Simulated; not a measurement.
# Ru2As2Ag, r2SCAN +U: a self-consistent calculation at fixed positions

Program: an electronic-structure code (development build), plane waves with its own PAW datasets. The cell is a known structure type with other elements put in, then strained and with its atoms displaced. It was generated, and needn't be a real material.

## Input

Lengths are in Å, energies in eV and positions fractional. Keys for the starting density, mixing and convergence are left out.

```yaml
crystal:
  lattice:
    - [4.225913, 0.145823, -0.098805]
    - [-1.98667, 3.540629, 0.084433]
    - [-0.158415, 0.064854, 6.618758]
  atoms:
    - { symbol: Ru, position: [0.308155, 0.645732, 0.372729], spin: 2.0 }
    - { symbol: Ru, position: [0.656231, 0.322189, 0.619325], spin: 2.0 }
    - { symbol: As, position: [0.361861, 0.678086, 0.756171], spin: 0.0 }
    - { symbol: As, position: [0.639704, 0.306259, 0.223475], spin: 0.0 }
    - { symbol: Ag, position: [0.028837, 0.00328, 0.018636], spin: 0.0 }
kpoints:
  mp_grid: { grid: [5, 5, 3], shift: [0.5, 0.0, 0.5] }
magnetization:
  spin_polarized: true
scf:
  occupations: { method: fermi_dirac }
hamiltonian:
  pseudopotentials: { kind: paw }
  xc: r2scan
  hubbard:
    projectors: all-electron-ortho-atomic
    sites: [{ species: Ru, l: d, u: 3.18, j: 0.61 }]
basis:
  ecutwfc: 500
```

## Result

- Free energy: -29108.9833 eV per cell, -5821.7967 eV per atom (its zero depends on the PAW datasets)
- Energy extrapolated to zero smearing: -29108.9457 eV per cell
- Valence electrons: 81
- k-points at the start of the run: 38
- Spin: collinear
- Total spin moment of the cell: about 3.0 μB

Electrons near each atom are the smooth valence density's integral over a sphere (radii in Å: Ru 1.40, As 1.40, Ag 1.40). The spheres may overlap, only waves up to 11 Å⁻¹ are summed, and the values aren't ionic charges. The spin moments are the program's own, from other spheres that don't overlap.

| Atom | Electrons | Spin moment, μB |
|---|---|---|
| Ru 1 | 14.98 | 1.52 |
| Ru 2 | 14.98 | 1.46 |
| As 3 | 14.17 | -0.15 |
| As 4 | 14.15 | -0.16 |
| Ag 5 | 17.95 | -0.01 |

Long-wave Fourier components of the smooth valence density, as its integral over the cell times exp(-iG·r), in electrons:

| h k l | d, Å | Re | Im |
|---|---|---|---|
| 0 0 1 | 6.612 | -0.47 | -2.35 |
| 1 0 0 | 3.755 | -10.9 | -3.74 |
| 0 1 0 | 3.606 | -6.21 | -1.90 |
| 1 -1 0 | 3.533 | -7.40 | -1.83 |
| 1 0 -1 | 3.311 | 15.7 | 2.08 |
| 0 0 2 | 3.306 | -7.06 | -5.78 |
| 1 0 1 | 3.222 | 21.4 | -3.85 |
| 0 1 1 | 3.196 | 12.8 | -1.60 |
| 1 -1 -1 | 3.184 | 25.8 | -2.56 |
| 0 1 -1 | 3.137 | 26.6 | 0.66 |
| 1 -1 1 | 3.051 | 12.3 | -3.03 |
| 1 0 -2 | 2.521 | 4.78 | -1.45 |
| 1 -1 -2 | 2.478 | 34.8 | -1.68 |
| 0 1 2 | 2.464 | 0.29 | -4.16 |

This state isn't known to be the ground state.
